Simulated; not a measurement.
# Ge8Pd8Sr4, r2SCAN: a self-consistent calculation at fixed positions

Program: an electronic-structure code (development build), plane waves with its own PAW datasets. The cell is a crystal's, with a point defect. It was generated, and needn't be a real material.

## Input

Lengths are in Å, energies in eV and positions fractional. Keys for the starting density, mixing and convergence are left out.

```yaml
crystal:
  lattice:
    - [2.310172, 6.738967, 5.099169]
    - [6.439665, -2.038588, 5.041409]
    - [2.150032, 2.203943, -4.973798]
  atoms:
    - { symbol: Ge, position: [0.189543, 0.111012, 0.544457] }
    - { symbol: Ge, position: [0.175928, 0.586119, 0.030126] }
    - { symbol: Ge, position: [0.678456, 0.344992, 0.266879] }
    - { symbol: Ge, position: [0.679875, 0.85407, 0.783177] }
    - { symbol: Ge, position: [0.308742, 0.157488, 0.225496] }
    - { symbol: Pd, position: [0.302069, 0.661149, 0.728574] }
    - { symbol: Ge, position: [0.829803, 0.408182, 0.985247] }
    - { symbol: Ge, position: [0.820374, 0.891256, 0.444998] }
    - { symbol: Sr, position: [0.981637, 0.998281, 0.990546] }
    - { symbol: Sr, position: [0.004161, 0.492394, 0.507829] }
    - { symbol: Sr, position: [0.489296, 0.244739, 0.744825] }
    - { symbol: Sr, position: [0.504649, 0.748992, 0.226647] }
    - { symbol: Pd, position: [0.37379, 0.451397, 0.317155] }
    - { symbol: Pd, position: [0.363515, 0.940001, 0.777679] }
    - { symbol: Pd, position: [0.847117, 0.188817, 0.559418] }
    - { symbol: Pd, position: [0.876536, 0.693324, 0.049007] }
    - { symbol: Ge, position: [0.123969, 0.318628, 0.929628] }
    - { symbol: Pd, position: [0.140126, 0.800713, 0.435956] }
    - { symbol: Pd, position: [0.617482, 0.072051, 0.203568] }
    - { symbol: Pd, position: [0.641432, 0.555207, 0.698856] }
kpoints:
  mp_grid: { grid: [3, 3, 3], shift: [0.0, 0.0, 0.0] }
magnetization:
  spin_polarized: false
scf:
  occupations: { method: fermi_dirac }
  lower_state_search: "off"
hamiltonian:
  pseudopotentials: { kind: paw }
  xc: r2scan
basis:
  ecutwfc: 500
```

## Result

- Free energy: -104540.6499 eV per cell, -5227.0325 eV per atom (its zero depends on the PAW datasets)
- Energy extrapolated to zero smearing: -104540.4991 eV per cell
- Valence electrons: 296
- k-points at the start of the run: 14
- Spin: not polarised

Electrons near each atom are the smooth valence density's integral over a sphere (radii in Å: Ge 1.40, Pd 1.40, Sr 1.40). The spheres may overlap, only waves up to 11 Å⁻¹ are summed, and the values aren't ionic charges.

| Atom | Electrons |
|---|---|
| Ge 1 | 13.31 |
| Ge 2 | 13.33 |
| Ge 3 | 13.21 |
| Ge 4 | 13.13 |
| Ge 5 | 13.13 |
| Pd 6 | 17.59 |
| Ge 7 | 13.26 |
| Ge 8 | 13.22 |
| Sr 9 | 8.06 |
| Sr 10 | 8.12 |
| Sr 11 | 8.11 |
| Sr 12 | 8.06 |
| Pd 13 | 17.52 |
| Pd 14 | 17.51 |
| Pd 15 | 17.44 |
| Pd 16 | 17.61 |
| Ge 17 | 13.29 |
| Pd 18 | 17.49 |
| Pd 19 | 17.52 |
| Pd 20 | 17.44 |

Long-wave Fourier components of the smooth valence density, as the integral over the cell of the density times exp(-iG·r), in electrons:

| h k l | d, Å | Re | Im |
|---|---|---|---|
| 1 0 0 | 8.161 | -3.04 | -1.56 |
| 0 1 0 | 7.486 | -3.71 | 5.76 |
| 1 1 0 | 6.832 | 3.30 | 6.64 |
| 0 0 1 | 5.544 | -4.43 | 3.30 |
| 0 1 -1 | 5.283 | 0.98 | 4.12 |
| 1 1 -1 | 5.012 | -89.3 | -0.05 |
| 1 -1 0 | 4.751 | -9.68 | -2.39 |
| 1 0 1 | 4.605 | 9.24 | 6.70 |
| 1 0 -1 | 4.567 | -1.42 | 5.38 |
| 2 1 0 | 4.263 | -1.62 | -0.34 |
| 2 0 0 | 4.080 | -47.8 | 4.27 |
| 1 -1 1 | 4.020 | -30.3 | -4.20 |
| 1 2 0 | 3.967 | -40.5 | 2.29 |
| 0 1 1 | 3.925 | -42.5 | 3.91 |

This state isn't known to be the ground state.
